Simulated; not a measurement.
# AgPb2Au, a composed functional: a self-consistent calculation at fixed positions

Program: an electronic-structure code (development build), plane waves with its own PAW datasets. The cell is a known structure type with other elements put in, then strained and with its atoms displaced. It was generated, and needn't be a real material.

## Input

Lengths are in Å, energies in eV and positions fractional. Keys for the starting density, mixing and convergence are left out.

```yaml
crystal:
  lattice:
    - [-0.013858, 3.617802, 3.652157]
    - [3.614797, 0.043173, 3.595125]
    - [3.637975, 3.583949, 0.019995]
  atoms:
    - { symbol: Ag, position: [0.99885, 0.029415, 0.97088] }
    - { symbol: Pb, position: [0.225361, 0.253459, 0.288628] }
    - { symbol: Pb, position: [0.786224, 0.741566, 0.737136] }
    - { symbol: Au, position: [0.488947, 0.523948, 0.493444] }
kpoints:
  mp_grid: { grid: [4, 5, 4], shift: [0.0, 0.0, 0.5] }
magnetization:
  spin_polarized: false
scf:
  occupations: { method: fermi_dirac }
  lower_state_search: "off"
hamiltonian:
  pseudopotentials: { kind: paw }
  xc: { exchange: rpbe, correlation: lyp }
basis:
  ecutwfc: 420
```

## Result

- Free energy: -44556.3465 eV per cell, -11139.0866 eV per atom (its zero depends on the PAW datasets)
- Energy extrapolated to zero smearing: -44556.3202 eV per cell
- Valence electrons: 66
- k-points at the start of the run: 40
- Spin: not polarised

Electrons near each atom are the smooth valence density's integral over a sphere (radii in Å: Ag 1.40, Pb 1.40, Au 1.40). The spheres may overlap, only waves up to 11 Å⁻¹ are summed, and the values aren't ionic charges.

| Atom | Electrons |
|---|---|
| Ag 1 | 18.04 |
| Pb 2 | 12.04 |
| Pb 3 | 12.04 |
| Au 4 | 17.81 |

Long-wave Fourier components of the smooth valence density, as its integral over the cell times exp(-iG·r), in electrons:

| h k l | d, Å | Re | Im |
|---|---|---|---|
| 1 0 0 | 4.207 | 4.27 | -1.05 |
| 1 1 1 | 4.186 | 0.68 | 0.65 |
| 0 0 1 | 4.154 | -2.84 | 2.42 |
| 0 1 0 | 4.119 | -0.29 | -0.61 |
| 0 1 1 | 3.633 | 10.3 | -0.37 |
| 1 1 0 | 3.613 | 9.97 | -3.25 |
| 1 0 1 | 3.579 | 9.78 | 6.23 |
| 1 0 -1 | 2.575 | 32.7 | -1.16 |
| 2 1 1 | 2.570 | 33.3 | -1.23 |
| 1 1 2 | 2.553 | 32.8 | -0.09 |
| 1 2 1 | 2.549 | 32.9 | -4.93 |
| 1 -1 0 | 2.546 | 32.5 | 3.69 |
| 0 1 -1 | 2.516 | 31.7 | -4.67 |
| 2 1 0 | 2.196 | -2.21 | -1.33 |

This state isn't known to be the ground state.
